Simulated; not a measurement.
# Sb3Pr2Pd2, PBE: a self-consistent calculation at fixed positions

Program: an electronic-structure code (development build), plane waves with its own PAW datasets. The cell is a crystal's, with a point defect. It was generated, and needn't be a real material.

## Input

Lengths are in Å, energies in eV and positions fractional. Keys for the starting density, mixing and convergence are left out.

```yaml
crystal:
  lattice:
    - [4.362153, 0.024722, 0.054589]
    - [0.024722, 4.410806, 0.019122]
    - [0.119746, 0.041946, 9.858579]
  atoms:
    - { symbol: Sb, position: [0.249617, 0.762347, 0.516484] }
    - { symbol: Sb, position: [0.222754, 0.245608, 0.644887] }
    - { symbol: Sb, position: [0.725329, 0.729104, 0.333088] }
    - { symbol: Pr, position: [0.239198, 0.288915, 0.251777] }
    - { symbol: Pr, position: [0.738514, 0.679633, 0.770284] }
    - { symbol: Pd, position: [0.728209, 0.273259, 0.011292] }
    - { symbol: Pd, position: [0.264536, 0.764492, 0.974161] }
kpoints:
  mp_grid: { grid: [4, 4, 2], shift: [0.5, 0.5, 0.5] }
magnetization:
  spin_polarized: false
scf:
  occupations: { method: fermi_dirac }
  lower_state_search: "off"
hamiltonian:
  pseudopotentials: { kind: paw }
  xc: pbe
basis:
  ecutwfc: 420
```

## Result

- Free energy: -47267.5620 eV per cell, -6752.5089 eV per atom (its zero depends on the PAW datasets)
- Energy extrapolated to zero smearing: -47267.0946 eV per cell
- Valence electrons: 107
- k-points at the start of the run: 16
- Spin: not polarised

Electrons near each atom are the smooth valence density's integral over a sphere (radii in Å: Sb 1.40, Pr 1.40, Pd 1.40). The spheres may overlap, only waves up to 11 Å⁻¹ are summed, and the values aren't ionic charges.

| Atom | Electrons |
|---|---|
| Sb 1 | 13.47 |
| Sb 2 | 13.40 |
| Sb 3 | 13.25 |
| Pr 4 | 10.41 |
| Pr 5 | 10.44 |
| Pd 6 | 17.04 |
| Pd 7 | 17.04 |

Long-wave Fourier components of the smooth valence density, as its integral over the cell times exp(-iG·r), in electrons:

| h k l | d, Å | Re | Im |
|---|---|---|---|
| 0 0 1 | 9.856 | 5.89 | 1.84 |
| 0 0 2 | 4.928 | 14.2 | 1.52 |
| 0 1 0 | 4.410 | -6.82 | 10.8 |
| 1 0 0 | 4.361 | -3.18 | -11.3 |
| 0 1 1 | 4.038 | -2.42 | -8.01 |
| 1 0 1 | 4.025 | 3.17 | 14.9 |
| 0 1 -1 | 4.013 | -0.61 | -8.99 |
| 1 0 -1 | 3.952 | -10.4 | 11.2 |
| 1 0 2 | 3.306 | -17.3 | -14.2 |
| 0 1 2 | 3.300 | -17.7 | 5.43 |
| 0 0 3 | 3.285 | 30.5 | 10.5 |
| 0 1 -2 | 3.273 | 27.1 | 8.54 |
| 1 0 -2 | 3.227 | 12.3 | -7.87 |
| 1 1 0 | 3.118 | 4.26 | -9.25 |

This state isn't known to be the ground state.
